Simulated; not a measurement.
# Cl2B2O2H10, a composed functional: a self-consistent calculation at fixed positions

Program: an electronic-structure code (development build), plane waves with its own PAW datasets. The cell is a known structure type with other elements put in, then strained and with its atoms displaced. It was generated, and needn't be a real material.

## Input

Lengths are in Å, energies in eV and positions fractional. Keys for the starting density, mixing and convergence are left out.

```yaml
crystal:
  lattice:
    - [3.402425, 3.002361, 0.002046]
    - [3.399797, -2.999387, 0.001372]
    - [-0.004228, -0.000943, -8.40575]
  atoms:
    - { symbol: Cl, position: [0.650694, 0.333942, 0.157655] }
    - { symbol: Cl, position: [0.351013, 0.656874, 0.653555] }
    - { symbol: B, position: [0.851753, 0.146212, 0.975517] }
    - { symbol: B, position: [0.146667, 0.854677, 0.473354] }
    - { symbol: O, position: [0.104683, 0.897626, 0.045919] }
    - { symbol: O, position: [0.884202, 0.095461, 0.548155] }
    - { symbol: H, position: [0.962675, 0.31007, 0.907965] }
    - { symbol: H, position: [0.027928, 0.681312, 0.405487] }
    - { symbol: H, position: [0.681273, 0.024409, 0.906219] }
    - { symbol: H, position: [0.321045, 0.975217, 0.406959] }
    - { symbol: H, position: [0.206369, 0.793434, 0.951919] }
    - { symbol: H, position: [0.787103, 0.205637, 0.449967] }
    - { symbol: H, position: [0.01629, 0.744335, 0.118454] }
    - { symbol: H, position: [0.990479, 0.251853, 0.614077] }
    - { symbol: H, position: [0.248222, 0.982036, 0.112496] }
    - { symbol: H, position: [0.750406, 0.014488, 0.620609] }
kpoints:
  mp_grid: { grid: [4, 4, 2], shift: [0.5, 0.0, 0.0] }
magnetization:
  spin_polarized: false
scf:
  occupations: { method: fermi_dirac }
  lower_state_search: "off"
hamiltonian:
  pseudopotentials: { kind: paw }
  xc: { exchange: pbe, correlation: lda }
basis:
  ecutwfc: 420
```

## Result

- Free energy: -3825.2148 eV per cell, -239.0759 eV per atom (its zero depends on the PAW datasets)
- Energy extrapolated to zero smearing: -3825.1427 eV per cell
- Valence electrons: 42
- k-points at the start of the run: 16
- Spin: not polarised

Electrons near each atom are the smooth valence density's integral over a sphere (radii in Å: Cl 1.28, B 1.15, O 0.95, H 0.66). The spheres may overlap, only waves up to 11 Å⁻¹ are summed, and the values aren't ionic charges.

| Atom | Electrons |
|---|---|
| Cl 1 | 6.29 |
| Cl 2 | 6.28 |
| B 3 | 3.65 |
| B 4 | 3.53 |
| O 5 | 6.16 |
| O 6 | 6.12 |
| H 7 | 0.89 |
| H 8 | 0.85 |
| H 9 | 0.85 |
| H 10 | 0.85 |
| H 11 | 0.94 |
| H 12 | 0.88 |
| H 13 | 0.87 |
| H 14 | 0.83 |
| H 15 | 1.02 |
| H 16 | 1.03 |

Long-wave Fourier components of the smooth valence density, as its integral over the cell times exp(-iG·r), in electrons:

| h k l | d, Å | Re | Im |
|---|---|---|---|
| 0 0 1 | 8.406 | -0.10 | -0.05 |
| 1 0 0 | 4.502 | 6.92 | 0.36 |
| 0 1 0 | 4.498 | 7.98 | -0.01 |
| 0 0 2 | 4.203 | 10.9 | -12.2 |
| 1 0 -1 | 3.970 | -2.14 | 0.64 |
| 1 0 1 | 3.967 | 2.76 | 0.55 |
| 0 1 -1 | 3.967 | 3.01 | -1.20 |
| 0 1 1 | 3.965 | -2.77 | -1.23 |
| 1 1 0 | 3.401 | 21.0 | 0.72 |
| 1 1 -1 | 3.154 | -0.28 | -0.31 |
| 1 1 1 | 3.152 | 0.41 | -0.27 |
| 1 0 -2 | 3.074 | 9.22 | -0.69 |
| 0 1 -2 | 3.072 | 9.54 | 0.03 |
| 1 0 2 | 3.071 | 9.41 | 0.70 |

This state isn't known to be the ground state.
